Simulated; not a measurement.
# Rh4Dy4Si4, PBE: a self-consistent calculation at fixed positions

Program: an electronic-structure code (development build), plane waves with its own PAW datasets. The cell is a known structure type with other elements put in, then strained and with its atoms displaced. It was generated, and needn't be a real material.

## Input

Lengths are in Å, energies in eV and positions fractional. Keys for the starting density, mixing and convergence are left out.

```yaml
crystal:
  lattice:
    - [6.620843, 0.065353, 0.042511]
    - [0.040198, 4.133877, 0.034723]
    - [0.046388, 0.0616, 7.189116]
  atoms:
    - { symbol: Rh, position: [0.189297, 0.225813, 0.076319] }
    - { symbol: Rh, position: [0.33763, 0.776365, 0.550024] }
    - { symbol: Rh, position: [0.662496, 0.204047, 0.463486] }
    - { symbol: Rh, position: [0.831361, 0.730109, 0.934792] }
    - { symbol: Dy, position: [0.046869, 0.309971, 0.660475] }
    - { symbol: Dy, position: [0.51313, 0.767787, 0.199933] }
    - { symbol: Dy, position: [0.493103, 0.306946, 0.789902] }
    - { symbol: Dy, position: [0.033341, 0.714972, 0.303431] }
    - { symbol: Si, position: [0.275451, 0.278444, 0.366645] }
    - { symbol: Si, position: [0.257341, 0.749572, 0.842454] }
    - { symbol: Si, position: [0.753828, 0.260337, 0.157699] }
    - { symbol: Si, position: [0.72679, 0.756954, 0.633087] }
kpoints:
  mp_grid: { grid: [3, 4, 3], shift: [0.0, 0.0, 0.5] }
magnetization:
  spin_polarized: false
scf:
  occupations: { method: fermi_dirac }
  lower_state_search: "off"
hamiltonian:
  pseudopotentials: { kind: paw }
  xc: pbe
basis:
  ecutwfc: 420
```

## Result

- Free energy: -70567.4176 eV per cell, -5880.6181 eV per atom (its zero depends on the PAW datasets)
- Energy extrapolated to zero smearing: -70566.0685 eV per cell
- Valence electrons: 164
- k-points at the start of the run: 19
- Spin: not polarised

Electrons near each atom are the smooth valence density's integral over a sphere (radii in Å: Rh 1.40, Dy 1.40, Si 1.40). The spheres may overlap, only waves up to 11 Å⁻¹ are summed, and the values aren't ionic charges.

| Atom | Electrons |
|---|---|
| Rh 1 | 16.49 |
| Rh 2 | 16.84 |
| Rh 3 | 16.71 |
| Rh 4 | 16.36 |
| Dy 5 | 18.23 |
| Dy 6 | 18.26 |
| Dy 7 | 18.37 |
| Dy 8 | 18.30 |
| Si 9 | 4.23 |
| Si 10 | 3.97 |
| Si 11 | 3.68 |
| Si 12 | 3.95 |

Long-wave Fourier components of the smooth valence density, as its integral over the cell times exp(-iG·r), in electrons:

| h k l | d, Å | Re | Im |
|---|---|---|---|
| 0 0 1 | 7.188 | -8.19 | -1.17 |
| 1 0 0 | 6.620 | -4.94 | -9.08 |
| 1 0 1 | 4.900 | 1.66 | 0.70 |
| 1 0 -1 | 4.839 | 4.11 | 5.93 |
| 0 1 0 | 4.133 | -6.85 | 2.01 |
| 0 1 1 | 3.609 | 26.7 | -5.26 |
| 0 0 2 | 3.594 | -6.89 | -8.35 |
| 0 1 -1 | 3.557 | -30.4 | 13.0 |
| 1 1 0 | 3.537 | -11.7 | 2.31 |
| 1 -1 0 | 3.475 | -3.30 | -0.23 |
| 2 0 0 | 3.310 | 19.8 | -12.0 |
| 1 1 1 | 3.200 | -29.0 | -1.55 |
| 1 0 2 | 3.175 | -18.7 | 4.44 |
| 1 1 -1 | 3.147 | -22.7 | -3.18 |

This state isn't known to be the ground state.
